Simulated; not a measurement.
# Rb2I6Ir, PBE: a self-consistent calculation at fixed positions

Program: an electronic-structure code (development build), plane waves with its own PAW datasets. The cell is a known structure type with other elements put in, then strained and with its atoms displaced. It was generated, and needn't be a real material.

## Input

Lengths are in Å, energies in eV and positions fractional. Keys for the starting density, mixing and convergence are left out.

```yaml
crystal:
  lattice:
    - [0.063346, 5.510201, 5.093603]
    - [5.338767, -0.204199, 5.361148]
    - [5.289261, 5.728239, -0.154692]
  atoms:
    - { symbol: Rb, position: [0.254631, 0.234089, 0.248481] }
    - { symbol: Rb, position: [0.746901, 0.755522, 0.755287] }
    - { symbol: I, position: [0.260129, 0.233873, 0.730631] }
    - { symbol: I, position: [0.759159, 0.765463, 0.23931] }
    - { symbol: I, position: [0.753054, 0.255713, 0.236865] }
    - { symbol: I, position: [0.234077, 0.766166, 0.767566] }
    - { symbol: I, position: [0.240474, 0.74987, 0.233087] }
    - { symbol: I, position: [0.770811, 0.246142, 0.74984] }
    - { symbol: Ir, position: [0.994035, 0.021696, 0.987283] }
kpoints:
  mp_grid: { grid: [3, 3, 3], shift: [0.0, 0.5, 0.0] }
magnetization:
  spin_polarized: false
scf:
  occupations: { method: fermi_dirac }
  lower_state_search: "off"
hamiltonian:
  pseudopotentials: { kind: paw }
  xc: pbe
basis:
  ecutwfc: 420
```

## Result

- Free energy: -63552.9344 eV per cell, -7061.4372 eV per atom (its zero depends on the PAW datasets)
- Energy extrapolated to zero smearing: -63552.8186 eV per cell
- Valence electrons: 137
- k-points at the start of the run: 14
- Spin: not polarised

Electrons near each atom are the smooth valence density's integral over a sphere (radii in Å: Rb 1.40, I 1.40, Ir 1.40). The spheres may overlap, only waves up to 11 Å⁻¹ are summed, and the values aren't ionic charges.

| Atom | Electrons |
|---|---|
| Rb 1 | 7.45 |
| Rb 2 | 7.45 |
| I 3 | 15.17 |
| I 4 | 15.13 |
| I 5 | 15.16 |
| I 6 | 15.18 |
| I 7 | 15.09 |
| I 8 | 15.13 |
| Ir 9 | 16.15 |

Long-wave Fourier components of the smooth valence density, as its integral over the cell times exp(-iG·r), in electrons:

| h k l | d, Å | Re | Im |
|---|---|---|---|
| 0 1 0 | 6.459 | 20.1 | -2.04 |
| 0 0 1 | 6.374 | 18.8 | 1.14 |
| 1 1 1 | 6.157 | 23.6 | -0.14 |
| 1 0 0 | 6.055 | 18.8 | 0.52 |
| 1 0 1 | 5.708 | 29.6 | 3.16 |
| 1 1 0 | 5.292 | 28.9 | -1.57 |
| 0 1 1 | 5.281 | 28.8 | 5.78 |
| 0 1 -1 | 4.038 | -1.65 | -0.23 |
| 1 1 2 | 3.884 | -1.22 | 3.24 |
| 1 -1 0 | 3.869 | -1.59 | -1.27 |
| 1 2 1 | 3.779 | -1.19 | 1.42 |
| 2 1 1 | 3.741 | -0.87 | 1.00 |
| 1 0 -1 | 3.699 | -1.21 | -0.12 |
| 1 -1 1 | 3.472 | 8.28 | 2.89 |

This state isn't known to be the ground state.
